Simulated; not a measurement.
# Sr2Hg2Br2, HSE06: a self-consistent calculation at fixed positions

Program: an electronic-structure code (development build), plane waves with its own PAW datasets. The cell is a known structure type with other elements put in, at an estimated volume. It was generated, and needn't be a real material.

## Input

Lengths are in Å, energies in eV and positions fractional. Keys for the starting density, mixing and convergence are left out.

```yaml
crystal:
  lattice:
    - [4.891881, 0.0, 0.0]
    - [-2.445941, 4.236494, 0.0]
    - [0.0, 0.0, 8.955307]
  atoms:
    - { symbol: Sr, position: [0.0, 0.0, 0.0] }
    - { symbol: Sr, position: [0.0, 0.0, 0.5] }
    - { symbol: Hg, position: [0.3333, 0.6667, 0.75] }
    - { symbol: Hg, position: [0.6666, 0.3333, 0.25] }
    - { symbol: Br, position: [0.3333, 0.6667, 0.25] }
    - { symbol: Br, position: [0.6666, 0.3333, 0.75] }
kpoints:
  mp_grid: { grid: [3, 3, 1], shift: [0, 0, 0] }
magnetization:
  spin_polarized: false
scf:
  occupations: { method: fermi_dirac, width: 0.0451 }
hamiltonian:
  pseudopotentials: { kind: paw }
  xc: hse06
basis:
  ecutwfc: 420
```

## Result

The hybrid ran on the mesh above. Its free energy and density were then corrected to a 4×4×2 mesh, by adding the change that a PBE run showed between the two meshes.

- Free energy: -40300.0649 eV per cell, -6716.6775 eV per atom (its zero depends on the PAW datasets)
- Valence electrons: 74
- k-points at the start of the run: 4
- Spin: not polarised

Electrons near each atom are the smooth valence density's integral over a sphere (radii in Å: Sr 1.40, Hg 1.40, Br 1.40). The spheres may overlap, only waves up to 11 Å⁻¹ are summed, and the values aren't ionic charges.

| Atom | Electrons |
|---|---|
| Sr 1 | 7.93 |
| Sr 2 | 7.93 |
| Hg 3 | 18.67 |
| Hg 4 | 18.67 |
| Br 5 | 6.13 |
| Br 6 | 6.13 |

Long-wave Fourier components of the smooth valence density, as its integral over the cell times exp(-iG·r), in electrons:

| h k l | d, Å | Re | Im |
|---|---|---|---|
| 0 0 2 | 4.478 | -28.1 | 0.00 |
| 0 1 0 | 4.237 | -7.74 | 0.00 |
| 1 -1 0 | 4.237 | -7.75 | -0.01 |
| 1 0 0 | 4.237 | -7.75 | -0.01 |
| 0 1 1 | 3.830 | -18.7 | 0.00 |
| 0 1 -1 | 3.830 | 18.7 | 0.00 |
| 1 0 1 | 3.830 | 18.7 | 0.01 |
| 1 0 -1 | 3.830 | -18.7 | -0.01 |
| 1 -1 1 | 3.830 | -18.7 | -0.01 |
| 1 -1 -1 | 3.830 | 18.7 | 0.01 |
| 0 1 2 | 3.077 | 25.2 | 0.00 |
| 0 1 -2 | 3.077 | 25.2 | 0.00 |
| 1 0 2 | 3.077 | 25.2 | 0.00 |
| 1 0 -2 | 3.077 | 25.2 | 0.00 |

This state isn't known to be the ground state.
